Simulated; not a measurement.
# DyGe2Al2, PBE: a self-consistent calculation at fixed positions

Program: an electronic-structure code (development build), plane waves with its own PAW datasets. The cell is a known structure type with other elements put in, then strained and with its atoms displaced. It was generated, and needn't be a real material.

## Input

Lengths are in Å, energies in eV and positions fractional. Keys for the starting density, mixing and convergence are left out.

```yaml
crystal:
  lattice:
    - [2.052245, 3.452741, -0.042658]
    - [-2.287389, 3.588502, -0.069327]
    - [0.045112, -0.109367, 7.221414]
  atoms:
    - { symbol: Dy, position: [0.051312, 0.028712, 0.010682] }
    - { symbol: Ge, position: [0.385756, 0.344714, 0.258099] }
    - { symbol: Ge, position: [0.614983, 0.691324, 0.756655] }
    - { symbol: Al, position: [0.354052, 0.355595, 0.622077] }
    - { symbol: Al, position: [0.729301, 0.57011, 0.363679] }
kpoints:
  mp_grid: { grid: [5, 5, 3], shift: [0.0, 0.5, 0.0] }
magnetization:
  spin_polarized: false
scf:
  occupations: { method: fermi_dirac }
  lower_state_search: "off"
hamiltonian:
  pseudopotentials: { kind: paw }
  xc: pbe
basis:
  ecutwfc: 420
```

## Result

- Free energy: -20267.3672 eV per cell, -4053.4734 eV per atom (its zero depends on the PAW datasets)
- Energy extrapolated to zero smearing: -20266.9659 eV per cell
- Valence electrons: 54
- k-points at the start of the run: 38
- Spin: not polarised

Electrons near each atom are the smooth valence density's integral over a sphere (radii in Å: Dy 1.40, Ge 1.40, Al 1.40). The spheres may overlap, only waves up to 11 Å⁻¹ are summed, and the values aren't ionic charges.

| Atom | Electrons |
|---|---|
| Dy 1 | 17.93 |
| Ge 2 | 13.34 |
| Ge 3 | 13.13 |
| Al 4 | 2.07 |
| Al 5 | 2.31 |

Long-wave Fourier components of the smooth valence density, as the integral over the cell of the density times exp(-iG·r), in electrons:

| h k l | d, Å | Re | Im |
|---|---|---|---|
| 0 0 1 | 7.218 | 14.8 | -1.35 |
| 0 1 0 | 3.799 | 2.70 | -1.86 |
| 0 0 2 | 3.609 | -7.38 | 0.05 |
| 1 0 0 | 3.586 | -3.29 | -4.32 |
| 1 1 0 | 3.514 | 6.92 | -6.19 |
| 0 1 -1 | 3.398 | 32.3 | -2.78 |
| 0 1 1 | 3.326 | -3.48 | -0.04 |
| 1 0 -1 | 3.220 | 25.7 | -2.60 |
| 1 0 1 | 3.204 | 0.18 | -4.62 |
| 1 1 -1 | 3.198 | -6.51 | -4.33 |
| 1 1 1 | 3.122 | 29.4 | -10.2 |
| 0 1 -2 | 2.651 | 20.1 | -0.58 |
| 0 1 2 | 2.583 | 18.8 | -5.27 |
| 1 1 -2 | 2.557 | 14.4 | -4.13 |

This state isn't known to be the ground state. Spin polarisation was switched off, and a magnetic state may lie much lower.
